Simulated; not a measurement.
# SrH2, PBE: a self-consistent calculation at fixed positions

Program: an electronic-structure code (development build), plane waves with its own PAW datasets. The cell is a known structure type with other elements put in, then strained and with its atoms displaced. It was generated, and needn't be a real material.

## Input

Lengths are in Å, energies in eV and positions fractional. Keys for the starting density, mixing and convergence are left out.

```yaml
crystal:
  lattice:
    - [0.002639, 2.847867, 2.870286]
    - [2.854337, -0.010016, 2.882941]
    - [2.777322, 2.783507, 0.066999]
  atoms:
    - { symbol: Sr, position: [0.028858, 0.017016, 0.911062] }
    - { symbol: H, position: [0.277528, 0.307384, 0.149096] }
    - { symbol: H, position: [0.748157, 0.780341, 0.691368] }
kpoints:
  mp_grid: { grid: [6, 5, 6], shift: [0.0, 0.5, 0.5] }
magnetization:
  spin_polarized: false
scf:
  occupations: { method: fermi_dirac }
  lower_state_search: "off"
hamiltonian:
  pseudopotentials: { kind: paw }
  xc: pbe
basis:
  ecutwfc: 420
```

## Result

- Free energy: -3577.4121 eV per cell, -1192.4707 eV per atom (its zero depends on the PAW datasets)
- Energy extrapolated to zero smearing: -3577.4121 eV per cell
- Valence electrons: 12
- k-points at the start of the run: 90
- Spin: not polarised

Electrons near each atom are the smooth valence density's integral over a sphere (radii in Å: Sr 1.40, H 0.66). The spheres may overlap, only waves up to 11 Å⁻¹ are summed, and the values aren't ionic charges.

| Atom | Electrons |
|---|---|
| Sr 1 | 8.08 |
| H 2 | 0.67 |
| H 3 | 0.67 |

Long-wave Fourier components of the smooth valence density, as the integral over the cell of the density times exp(-iG·r), in electrons:

| h k l | d, Å | Re | Im |
|---|---|---|---|
| 0 1 0 | 3.301 | 5.05 | -0.53 |
| 1 1 1 | 3.285 | 5.09 | 1.39 |
| 1 0 0 | 3.282 | 4.95 | -0.91 |
| 0 0 1 | 3.183 | 4.48 | 2.78 |
| 1 1 0 | 2.842 | 2.66 | -0.67 |
| 1 0 1 | 2.820 | 2.53 | 0.93 |
| 0 1 1 | 2.813 | 2.29 | 1.52 |
| 1 2 1 | 2.028 | 3.40 | 0.26 |
| 2 1 1 | 2.022 | 3.40 | 0.28 |
| 1 -1 0 | 2.019 | 3.39 | 0.02 |
| 0 1 -1 | 1.982 | 2.48 | -2.09 |
| 1 0 -1 | 1.971 | 2.46 | -2.04 |
| 1 1 2 | 1.965 | 2.28 | 2.23 |
| 2 2 1 | 1.730 | 1.34 | 0.00 |

This state isn't known to be the ground state.
